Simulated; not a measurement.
# NiHgNa2O2, r2SCANh: a self-consistent calculation at fixed positions

Program: an electronic-structure code (development build), plane waves with its own PAW datasets. The cell is a known structure type with other elements put in, at an estimated volume. It was generated, and needn't be a real material.

## Input

Lengths are in Å, energies in eV and positions fractional. Keys for the starting density, mixing and convergence are left out.

```yaml
crystal:
  lattice:
    - [0.0, 4.11429443, 0.0]
    - [4.11429443, 0.0, 0.0]
    - [2.05714722, 2.05714722, -5.17781162]
  atoms:
    - { symbol: Ni, position: [0.0, 0.0, 0.0], spin: 2.0 }
    - { symbol: Hg, position: [0.581, 0.581, 0.838] }
    - { symbol: Na, position: [0.266, 0.766, 0.468] }
    - { symbol: Na, position: [0.766, 0.266, 0.468] }
    - { symbol: O, position: [0.833, 0.833, 0.334] }
    - { symbol: O, position: [0.159, 0.159, 0.682] }
kpoints:
  mp_grid: { grid: [3, 3, 2], shift: [0, 0, 0] }
magnetization:
  spin_polarized: true
scf:
  occupations: { method: methfessel_paxton, width: 0.1191 }
hamiltonian:
  pseudopotentials: { kind: paw }
  xc: r2scanh
basis:
  ecutwfc: 500
```

## Result

The hybrid ran on the mesh above. Its free energy and density were then corrected to a 5×5×4 mesh, by adding the change that an r2SCAN run showed between the two meshes.

- Free energy: -23784.9355 eV per cell, -3964.1559 eV per atom (its zero depends on the PAW datasets)
- Valence electrons: 68
- k-points at the start of the run: 8
- Spin: collinear
- Total spin moment of the cell: about 2.0 μB

Electrons near each atom are the smooth valence density's integral over a sphere (radii in Å: Ni 1.38, Hg 1.40, Na 1.40, O 0.95). The spheres may overlap, only waves up to 11 Å⁻¹ are summed, and the values aren't ionic charges. The spin moments are the program's own, from other spheres that don't overlap.

| Atom | Electrons | Spin moment, μB |
|---|---|---|
| Ni 1 | 18.66 | 1.42 |
| Hg 2 | 18.67 | -0.01 |
| Na 3 | 8.66 | 0.00 |
| Na 4 | 8.66 | 0.00 |
| O 5 | 5.78 | 0.18 |
| O 6 | 5.78 | 0.27 |

Long-wave Fourier components of the smooth valence density, as its integral over the cell times exp(-iG·r), in electrons:

| h k l | d, Å | Re | Im |
|---|---|---|---|
| 0 0 1 | 5.178 | 4.37 | 11.5 |
| 0 1 0 | 3.824 | 7.18 | 7.40 |
| 0 1 1 | 3.824 | 7.18 | -7.39 |
| 1 0 0 | 3.824 | 7.18 | 7.40 |
| 1 0 1 | 3.824 | 7.18 | -7.39 |
| 1 1 1 | 2.909 | 21.2 | 0.00 |
| 1 -1 0 | 2.909 | 21.2 | 0.00 |
| 0 1 2 | 2.644 | 3.81 | -10.6 |
| 0 1 -1 | 2.644 | 3.81 | 10.6 |
| 1 0 2 | 2.644 | 3.81 | -10.6 |
| 1 0 -1 | 2.644 | 3.81 | 10.6 |
| 0 0 2 | 2.589 | 14.6 | 15.2 |
| 1 -1 1 | 2.536 | 26.4 | 11.7 |
| 1 -1 -1 | 2.536 | 26.4 | -11.7 |

This state isn't known to be the ground state.
